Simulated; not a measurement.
# Bi2Cd2I2S4, a composed functional: a self-consistent calculation at fixed positions

Program: an electronic-structure code (development build), plane waves with its own PAW datasets. The cell is a known structure type with other elements put in, then strained and with its atoms displaced. It was generated, and needn't be a real material.

## Input

Lengths are in Å, energies in eV and positions fractional. Keys for the starting density, mixing and convergence are left out.

```yaml
crystal:
  lattice:
    - [0.016572, 4.117762, 0.023637]
    - [6.527152, -2.031883, -0.088948]
    - [0.264911, -0.056849, -9.927194]
  atoms:
    - { symbol: Bi, position: [0.282441, 0.564783, 0.316749] }
    - { symbol: Bi, position: [0.709724, 0.424928, 0.687295] }
    - { symbol: Cd, position: [0.00043, 0.997129, 0.50239] }
    - { symbol: Cd, position: [0.997377, 0.001717, 0.000803] }
    - { symbol: I, position: [0.356234, 0.717375, 0.923309] }
    - { symbol: I, position: [0.641556, 0.285611, 0.073506] }
    - { symbol: S, position: [0.92878, 0.840727, 0.255234] }
    - { symbol: S, position: [0.084581, 0.165756, 0.739918] }
    - { symbol: S, position: [0.361963, 0.716031, 0.557526] }
    - { symbol: S, position: [0.643025, 0.286016, 0.43926] }
kpoints:
  mp_grid: { grid: [3, 2, 1], shift: [0, 0, 0] }
magnetization:
  spin_polarized: false
scf:
  occupations: { method: gaussian, width: 0.0217 }
hamiltonian:
  pseudopotentials: { kind: paw }
  xc:
    exchange: pbe
    correlation: pbe
    exx: { coeff: 0.424, omega: 0.296 }
basis:
  ecutwfc: 420
```

## Result

The hybrid ran on the mesh above. Its free energy and density were then corrected to a 5×3×2 mesh, by adding the change that a PBE run showed between the two meshes.

- Free energy: -59985.5005 eV per cell, -5998.5501 eV per atom (its zero depends on the PAW datasets)
- Valence electrons: 128
- k-points at the start of the run: 4
- Spin: not polarised

Electrons near each atom are the smooth valence density's integral over a sphere (radii in Å: Bi 1.40, Cd 1.40, I 1.40, S 1.32). The spheres may overlap, only waves up to 11 Å⁻¹ are summed, and the values aren't ionic charges.

| Atom | Electrons |
|---|---|
| Bi 1 | 12.56 |
| Bi 2 | 12.58 |
| Cd 3 | 18.54 |
| Cd 4 | 18.62 |
| I 5 | 15.16 |
| I 6 | 15.16 |
| S 7 | 5.27 |
| S 8 | 5.31 |
| S 9 | 5.29 |
| S 10 | 5.28 |

Long-wave Fourier components of the smooth valence density, as its integral over the cell times exp(-iG·r), in electrons:

| h k l | d, Å | Re | Im |
|---|---|---|---|
| 0 0 1 | 9.923 | 6.77 | 0.48 |
| 0 1 0 | 6.531 | 9.98 | -0.60 |
| 0 1 1 | 5.554 | 6.07 | -0.05 |
| 0 1 -1 | 5.361 | 3.48 | -0.61 |
| 0 0 2 | 4.961 | 32.1 | -0.09 |
| 0 1 2 | 4.026 | 13.9 | -0.72 |
| 1 0 0 | 3.937 | 13.1 | -0.21 |
| 1 -1 0 | 3.917 | 13.2 | -0.22 |
| 0 1 -2 | 3.879 | 56.0 | 1.59 |
| 1 -1 -1 | 3.672 | -10.9 | 0.23 |
| 1 0 1 | 3.660 | -10.7 | 0.07 |
| 1 0 -1 | 3.659 | -4.57 | 1.03 |
| 1 -1 1 | 3.616 | -5.08 | -0.04 |
| 0 0 3 | 3.308 | 17.7 | -0.11 |

This state isn't known to be the ground state.
